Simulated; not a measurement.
# In4Se4, a composed functional: a self-consistent calculation at fixed positions

Program: an electronic-structure code (development build), plane waves with its own PAW datasets. The cell is a crystal's, with a point defect. It was generated, and needn't be a real material.

## Input

Lengths are in Å, energies in eV and positions fractional. Keys for the starting density, mixing and convergence are left out.

```yaml
crystal:
  lattice:
    - [4.17197, -0.032751, -0.039083]
    - [-0.091283, 11.334056, 0.20506]
    - [-0.102947, 0.073922, 4.051165]
  atoms:
    - { symbol: In, position: [0.097015, 0.105749, 0.998848] }
    - { symbol: In, position: [0.436647, 0.612692, 0.543303] }
    - { symbol: In, position: [0.973688, 0.892446, 0.063598] }
    - { symbol: Se, position: [0.543574, 0.382755, 0.474653] }
    - { symbol: Se, position: [0.01963, 0.364107, 0.006775] }
    - { symbol: Se, position: [0.469032, 0.847195, 0.495532] }
    - { symbol: Se, position: [0.009191, 0.637257, 0.994149] }
    - { symbol: In, position: [0.52961, 0.137162, 0.488239] }
kpoints:
  mp_grid: { grid: [4, 2, 5], shift: [0.5, 0.5, 0.0] }
magnetization:
  spin_polarized: false
scf:
  occupations: { method: fermi_dirac }
  lower_state_search: "off"
hamiltonian:
  pseudopotentials: { kind: paw }
  xc: { exchange: r2scan, correlation: pbe }
total_charge: 2
basis:
  ecutwfc: 500
```

## Result

- Free energy: -44376.8852 eV per cell, -5547.1107 eV per atom (its zero depends on the PAW datasets)
- Energy extrapolated to zero smearing: -44376.8232 eV per cell
- Valence electrons: 114
- k-points at the start of the run: 20
- Spin: not polarised

Electrons near each atom are the smooth valence density's integral over a sphere (radii in Å: In 1.40, Se 1.40). The spheres may overlap, only waves up to 11 Å⁻¹ are summed, and the values aren't ionic charges.

| Atom | Electrons |
|---|---|
| In 1 | 11.51 |
| In 2 | 11.19 |
| In 3 | 11.29 |
| Se 4 | 14.72 |
| Se 5 | 14.58 |
| Se 6 | 14.95 |
| Se 7 | 14.91 |
| In 8 | 11.32 |

Long-wave Fourier components of the smooth valence density, as its integral over the cell times exp(-iG·r), in electrons:

| h k l | d, Å | Re | Im |
|---|---|---|---|
| 0 1 0 | 11.328 | -4.80 | 1.19 |
| 0 2 0 | 5.664 | -2.62 | 6.06 |
| 1 0 0 | 4.169 | -0.28 | -7.19 |
| 0 0 1 | 4.048 | -0.14 | -4.17 |
| 1 -1 0 | 3.932 | -4.11 | -2.12 |
| 1 1 0 | 3.894 | 1.97 | -1.09 |
| 0 1 1 | 3.856 | -1.64 | -4.70 |
| 0 3 0 | 3.776 | 5.75 | -4.18 |
| 0 1 -1 | 3.769 | 1.54 | 2.60 |
| 1 -2 0 | 3.382 | 10.9 | 5.07 |
| 0 2 1 | 3.351 | 11.0 | -7.45 |
| 1 2 0 | 3.334 | -4.82 | -5.38 |
| 0 2 -1 | 3.239 | -4.50 | -6.75 |
| 1 0 -1 | 2.955 | 67.0 | -2.19 |

This state isn't known to be the ground state.
